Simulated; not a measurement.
# Pd2Si2Yb, PBE: a self-consistent calculation at fixed positions

Program: an electronic-structure code (development build), plane waves with its own PAW datasets. The cell is a known structure type with other elements put in, at an estimated volume. It was generated, and needn't be a real material.

## Input

Lengths are in Å, energies in eV and positions fractional. Keys for the starting density, mixing and convergence are left out.

```yaml
crystal:
  lattice:
    - [0.0, 4.152878, 0.0]
    - [4.152878, 0.0, 0.0]
    - [2.076439, 2.076439, -4.991543]
  atoms:
    - { symbol: Pd, position: [0.75, 0.25, 0.5] }
    - { symbol: Pd, position: [0.25, 0.75, 0.5] }
    - { symbol: Si, position: [0.375, 0.375, 0.25] }
    - { symbol: Si, position: [0.625, 0.625, 0.75] }
    - { symbol: Yb, position: [0.0, 0.0, 0.0] }
kpoints:
  mp_grid: { grid: [5, 5, 4], shift: [0.0, 0.0, 0.5] }
magnetization:
  spin_polarized: false
scf:
  occupations: { method: methfessel_paxton, width: 0.1541 }
  lower_state_search: "off"
hamiltonian:
  pseudopotentials: { kind: paw }
  xc: pbe
basis:
  ecutwfc: 420
```

## Result

- Free energy: -29016.4074 eV per cell, -5803.2815 eV per atom (its zero depends on the PAW datasets)
- Energy extrapolated to zero smearing: -29016.4297 eV per cell
- Valence electrons: 68
- k-points at the start of the run: 30
- Spin: not polarised

Electrons near each atom are the smooth valence density's integral over a sphere (radii in Å: Pd 1.40, Si 1.40, Yb 1.40). The spheres may overlap, only waves up to 11 Å⁻¹ are summed, and the values aren't ionic charges.

| Atom | Electrons |
|---|---|
| Pd 1 | 17.60 |
| Pd 2 | 17.60 |
| Si 3 | 3.67 |
| Si 4 | 3.67 |
| Yb 5 | 22.01 |

Long-wave Fourier components of the smooth valence density, as its integral over the cell times exp(-iG·r), in electrons:

| h k l | d, Å | Re | Im |
|---|---|---|---|
| 0 0 1 | 4.992 | -9.99 | 0.00 |
| 0 1 0 | 3.834 | 16.0 | 0.00 |
| 0 1 1 | 3.834 | 16.0 | 0.00 |
| 1 0 0 | 3.834 | 16.0 | 0.00 |
| 1 0 1 | 3.834 | 16.0 | 0.00 |
| 1 1 1 | 2.937 | -4.70 | 0.00 |
| 1 -1 0 | 2.937 | -4.70 | 0.00 |
| 0 1 2 | 2.597 | 15.8 | 0.00 |
| 0 1 -1 | 2.597 | 15.8 | 0.00 |
| 1 0 2 | 2.597 | 15.8 | 0.00 |
| 1 0 -1 | 2.597 | 15.8 | 0.00 |
| 1 1 0 | 2.531 | 34.6 | 0.00 |
| 1 1 2 | 2.531 | 34.6 | 0.00 |
| 1 -1 1 | 2.531 | 34.6 | 0.00 |

This state isn't known to be the ground state.
